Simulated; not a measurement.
# P2Mo2Au2, PBE: a self-consistent calculation at fixed positions

Program: an electronic-structure code (development build), plane waves with its own PAW datasets. The cell is a known structure type with other elements put in, then strained and with its atoms displaced. It was generated, and needn't be a real material.

## Input

Lengths are in Å, energies in eV and positions fractional. Keys for the starting density, mixing and convergence are left out.

```yaml
crystal:
  lattice:
    - [3.887628, 0.054176, 0.124294]
    - [-1.896896, 3.319169, 0.008648]
    - [0.237983, 0.156519, 6.950171]
  atoms:
    - { symbol: P, position: [0.357866, 0.64939, 0.270964] }
    - { symbol: P, position: [0.685014, 0.350008, 0.736741] }
    - { symbol: Mo, position: [0.994504, 0.019246, 0.995381] }
    - { symbol: Mo, position: [0.9848, 0.002016, 0.511917] }
    - { symbol: Au, position: [0.352873, 0.672219, 0.745288] }
    - { symbol: Au, position: [0.662239, 0.316708, 0.253523] }
kpoints:
  mp_grid: { grid: [5, 5, 3], shift: [0.0, 0.0, 0.0] }
magnetization:
  spin_polarized: false
scf:
  occupations: { method: fermi_dirac }
  lower_state_search: "off"
hamiltonian:
  pseudopotentials: { kind: paw }
  xc: pbe
basis:
  ecutwfc: 420
```

## Result

- Free energy: -37717.3083 eV per cell, -6286.2180 eV per atom (its zero depends on the PAW datasets)
- Energy extrapolated to zero smearing: -37717.1939 eV per cell
- Valence electrons: 76
- k-points at the start of the run: 38
- Spin: not polarised

Electrons near each atom are the smooth valence density's integral over a sphere (radii in Å: P 1.39, Mo 1.40, Au 1.40). The spheres may overlap, only waves up to 11 Å⁻¹ are summed, and the values aren't ionic charges.

| Atom | Electrons |
|---|---|
| P 1 | 5.53 |
| P 2 | 5.55 |
| Mo 3 | 12.52 |
| Mo 4 | 12.73 |
| Au 5 | 18.63 |
| Au 6 | 18.58 |

Long-wave Fourier components of the smooth valence density, as its integral over the cell times exp(-iG·r), in electrons:

| h k l | d, Å | Re | Im |
|---|---|---|---|
| 0 0 1 | 6.934 | -1.74 | 1.31 |
| 0 0 2 | 3.467 | -12.8 | -0.81 |
| 1 0 0 | 3.394 | 0.51 | 2.16 |
| 0 1 0 | 3.343 | 3.31 | -1.55 |
| 1 -1 0 | 3.319 | 2.72 | 3.53 |
| 1 0 1 | 3.148 | 17.3 | -0.03 |
| 0 1 1 | 3.062 | -17.9 | -0.90 |
| 1 -1 1 | 3.035 | -16.8 | 2.20 |
| 0 1 -1 | 2.963 | 18.3 | -1.05 |
| 1 0 -1 | 2.958 | -15.5 | -0.68 |
| 1 -1 -1 | 2.954 | 17.3 | -1.84 |
| 1 0 2 | 2.527 | 24.2 | -0.44 |
| 0 1 2 | 2.459 | 22.0 | -1.03 |
| 1 -1 2 | 2.440 | 22.2 | 0.24 |

This state isn't known to be the ground state.
